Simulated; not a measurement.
# Ge2Lu2Se2, HSE06: a self-consistent calculation at fixed positions

Program: an electronic-structure code (development build), plane waves with its own PAW datasets. The cell is a known structure type with other elements put in, then strained and with its atoms displaced. It was generated, and needn't be a real material.

## Input

Lengths are in Å, energies in eV and positions fractional. Keys for the starting density, mixing and convergence are left out.

```yaml
crystal:
  lattice:
    - [3.725516, 0.011533, 0.001829]
    - [0.011533, 3.716888, -0.005174]
    - [0.004053, -0.011465, 8.238047]
  atoms:
    - { symbol: Ge, position: [0.01078, 0.984486, 0.001395] }
    - { symbol: Ge, position: [0.496161, 0.531653, 0.001424] }
    - { symbol: Lu, position: [0.035287, 0.518057, 0.248997] }
    - { symbol: Lu, position: [0.496281, 0.996342, 0.720223] }
    - { symbol: Se, position: [0.987689, 0.506195, 0.613577] }
    - { symbol: Se, position: [0.544365, 0.987235, 0.397556] }
kpoints:
  mp_grid: { grid: [3, 3, 2], shift: [0, 0, 0] }
magnetization:
  spin_polarized: false
scf:
  occupations: { method: fermi_dirac }
hamiltonian:
  pseudopotentials: { kind: paw }
  xc: hse06
basis:
  ecutwfc: 420
```

## Result

The hybrid ran on the mesh above. Its free energy and density were then corrected to a 5×5×3 mesh, by adding the change that a PBE run showed between the two meshes.

- Free energy: -49002.9327 eV per cell, -8167.1555 eV per atom (its zero depends on the PAW datasets)
- Valence electrons: 110
- k-points at the start of the run: 10
- Spin: not polarised

Electrons near each atom are the smooth valence density's integral over a sphere (radii in Å: Ge 1.40, Lu 1.40, Se 1.40). The spheres may overlap, only waves up to 11 Å⁻¹ are summed, and the values aren't ionic charges.

| Atom | Electrons |
|---|---|
| Ge 1 | 13.23 |
| Ge 2 | 13.23 |
| Lu 3 | 23.03 |
| Lu 4 | 23.04 |
| Se 5 | 15.30 |
| Se 6 | 15.26 |

Long-wave Fourier components of the smooth valence density, as its integral over the cell times exp(-iG·r), in electrons:

| h k l | d, Å | Re | Im |
|---|---|---|---|
| 0 0 1 | 8.238 | -1.38 | 0.17 |
| 0 0 2 | 4.119 | -10.8 | -8.35 |
| 1 0 0 | 3.725 | -0.05 | -1.33 |
| 0 1 0 | 3.717 | 0.25 | 7.31 |
| 1 0 1 | 3.396 | 1.44 | -25.6 |
| 1 0 -1 | 3.393 | 6.00 | 17.3 |
| 0 1 -1 | 3.392 | -5.86 | -19.6 |
| 0 1 1 | 3.384 | -1.94 | 23.4 |
| 1 0 2 | 2.764 | -4.22 | -9.99 |
| 0 1 -2 | 2.763 | 2.76 | -13.6 |
| 1 0 -2 | 2.762 | 0.10 | 17.9 |
| 0 1 2 | 2.756 | 2.38 | 15.1 |
| 0 0 3 | 2.746 | 35.7 | 0.99 |
| 1 1 0 | 2.639 | -32.8 | 4.78 |

This state isn't known to be the ground state.
